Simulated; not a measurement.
# InN3H9, a composed functional: a self-consistent calculation at fixed positions

Program: an electronic-structure code (development build), plane waves with its own PAW datasets. The system is an isolated atom, molecule or cluster in a periodic box.

## Input

Lengths are in Å, energies in eV and positions fractional. Keys for the starting density, mixing and convergence are left out.

```yaml
crystal:
  lattice:
    - [15.073809, 0.0, 0.0]
    - [0.0, 15.073809, 0.0]
    - [0.0, 0.0, 15.073809]
  atoms:
    - { symbol: In, position: [0.5, 0.5, 0.5] }
    - { symbol: "N", position: [0.632512092, 0.5, 0.5] }
    - { symbol: H, position: [0.656872227, 0.5, 0.563130121] }
    - { symbol: H, position: [0.656872227, 0.445327712, 0.46843494] }
    - { symbol: H, position: [0.656872227, 0.554672288, 0.46843494] }
    - { symbol: "N", position: [0.433743954, 0.614758838, 0.5] }
    - { symbol: H, position: [0.421563887, 0.635855334, 0.563130121] }
    - { symbol: H, position: [0.468911477, 0.663191478, 0.46843494] }
    - { symbol: H, position: [0.374216296, 0.608519189, 0.46843494] }
    - { symbol: "N", position: [0.433743954, 0.385241162, 0.5] }
    - { symbol: H, position: [0.421563887, 0.364144666, 0.563130121] }
    - { symbol: H, position: [0.374216296, 0.391480811, 0.46843494] }
    - { symbol: H, position: [0.468911477, 0.336808522, 0.46843494] }
kpoints:
  mp_grid: { grid: [1, 1, 1], shift: [0.0, 0.0, 0.0] }
magnetization:
  spin_polarized: false
scf:
  occupations: { method: fermi_dirac, width: 0.0866 }
  lower_state_search: "off"
hamiltonian:
  pseudopotentials: { kind: paw }
  xc: { exchange: r2scan, correlation: pbesol }
basis:
  ecutwfc: 500
```

## Result

- Free energy: -6920.8278 eV per cell, -532.3714 eV per atom (its zero depends on the PAW datasets)
- Energy extrapolated to zero smearing: -6920.7677 eV per cell
- Valence electrons: 37
- k-points at the start of the run: 1
- Spin: not polarised

Electrons near each atom are the smooth valence density's integral over a sphere (radii in Å: In 1.40, N 1.02, H 0.66). The spheres may overlap, only waves up to 11 Å⁻¹ are summed, and the values aren't ionic charges.

| Atom | Electrons |
|---|---|
| In 1 | 12.02 |
| N 2 | 5.59 |
| H 3 | 0.95 |
| H 4 | 0.95 |
| H 5 | 0.95 |
| N 6 | 5.59 |
| H 7 | 0.95 |
| H 8 | 0.95 |
| H 9 | 0.95 |
| N 10 | 5.59 |
| H 11 | 0.95 |
| H 12 | 0.95 |
| H 13 | 0.95 |

Long-wave Fourier components of the smooth valence density, as its integral over the cell times exp(-iG·r), in electrons:

| h k l | d, Å | Re | Im |
|---|---|---|---|
| 0 0 1 | 15.074 | -35.6 | -0.03 |
| 0 1 0 | 15.074 | -31.7 | 0.00 |
| 1 0 0 | 15.074 | -31.7 | -0.57 |
| 0 1 1 | 10.659 | 30.5 | 0.00 |
| 0 1 -1 | 10.659 | 30.5 | 0.00 |
| 1 0 1 | 10.659 | 30.5 | 0.55 |
| 1 0 -1 | 10.659 | 30.5 | 0.55 |
| 1 1 0 | 10.659 | 27.1 | -1.05 |
| 1 -1 0 | 10.659 | 27.1 | -1.05 |
| 1 1 1 | 8.703 | -26.1 | 1.04 |
| 1 1 -1 | 8.703 | -26.1 | 1.00 |
| 1 -1 1 | 8.703 | -26.1 | 1.04 |
| 1 -1 -1 | 8.703 | -26.1 | 1.00 |
| 0 0 2 | 7.537 | 32.1 | 0.14 |

This state isn't known to be the ground state.
